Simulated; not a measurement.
# BRh3Ho, PBE: a self-consistent calculation at fixed positions

Program: an electronic-structure code (development build), plane waves with its own PAW datasets. The cell is a known structure type with other elements put in, at an estimated volume. It was generated, and needn't be a real material.

## Input

Lengths are in Å, energies in eV and positions fractional. Keys for the starting density, mixing and convergence are left out.

```yaml
crystal:
  lattice:
    - [4.117256, 0.0, 0.0]
    - [0.0, 4.117256, 0.0]
    - [0.0, 0.0, 4.117256]
  atoms:
    - { symbol: B, position: [0.5, 0.5, 0.5] }
    - { symbol: Rh, position: [0.0, 0.5, 0.5] }
    - { symbol: Rh, position: [0.5, 0.0, 0.5] }
    - { symbol: Rh, position: [0.5, 0.5, 0.0] }
    - { symbol: Ho, position: [0.0, 0.0, 0.0] }
kpoints:
  mp_grid: { grid: [5, 5, 5], shift: [0.0, 0.0, 0.0] }
magnetization:
  spin_polarized: false
scf:
  occupations: { method: cold, width: 0.0689 }
  lower_state_search: "off"
hamiltonian:
  pseudopotentials: { kind: paw }
  xc: pbe
basis:
  ecutwfc: 420
```

## Result

- Free energy: -30683.9415 eV per cell, -6136.7883 eV per atom (its zero depends on the PAW datasets)
- Energy extrapolated to zero smearing: -30683.9458 eV per cell
- Valence electrons: 75
- k-points at the start of the run: 10
- Spin: not polarised

Electrons near each atom are the smooth valence density's integral over a sphere (radii in Å: B 1.15, Rh 1.40, Ho 1.40). The spheres may overlap, only waves up to 11 Å⁻¹ are summed, and the values aren't ionic charges.

| Atom | Electrons |
|---|---|
| B 1 | 3.61 |
| Rh 2 | 16.56 |
| Rh 3 | 16.56 |
| Rh 4 | 16.56 |
| Ho 5 | 19.13 |

Long-wave Fourier components of the smooth valence density, as its integral over the cell times exp(-iG·r), in electrons:

| h k l | d, Å | Re | Im |
|---|---|---|---|
| 0 0 1 | 4.117 | 1.11 | 0.00 |
| 0 1 0 | 4.117 | 1.11 | 0.00 |
| 1 0 0 | 4.117 | 1.11 | 0.00 |
| 0 1 1 | 2.911 | 4.12 | 0.00 |
| 0 1 -1 | 2.911 | 4.12 | 0.00 |
| 1 0 1 | 2.911 | 4.12 | 0.00 |
| 1 0 -1 | 2.911 | 4.12 | 0.00 |
| 1 1 0 | 2.911 | 4.12 | 0.00 |
| 1 -1 0 | 2.911 | 4.12 | 0.00 |
| 1 1 1 | 2.377 | 35.6 | 0.00 |
| 1 1 -1 | 2.377 | 35.6 | 0.00 |
| 1 -1 1 | 2.377 | 35.6 | 0.00 |
| 1 -1 -1 | 2.377 | 35.6 | 0.00 |
| 0 0 2 | 2.059 | 31.1 | 0.00 |

A later search on this cell and these settings reached a state 2.8 meV per atom lower, so the state above isn't the ground state.
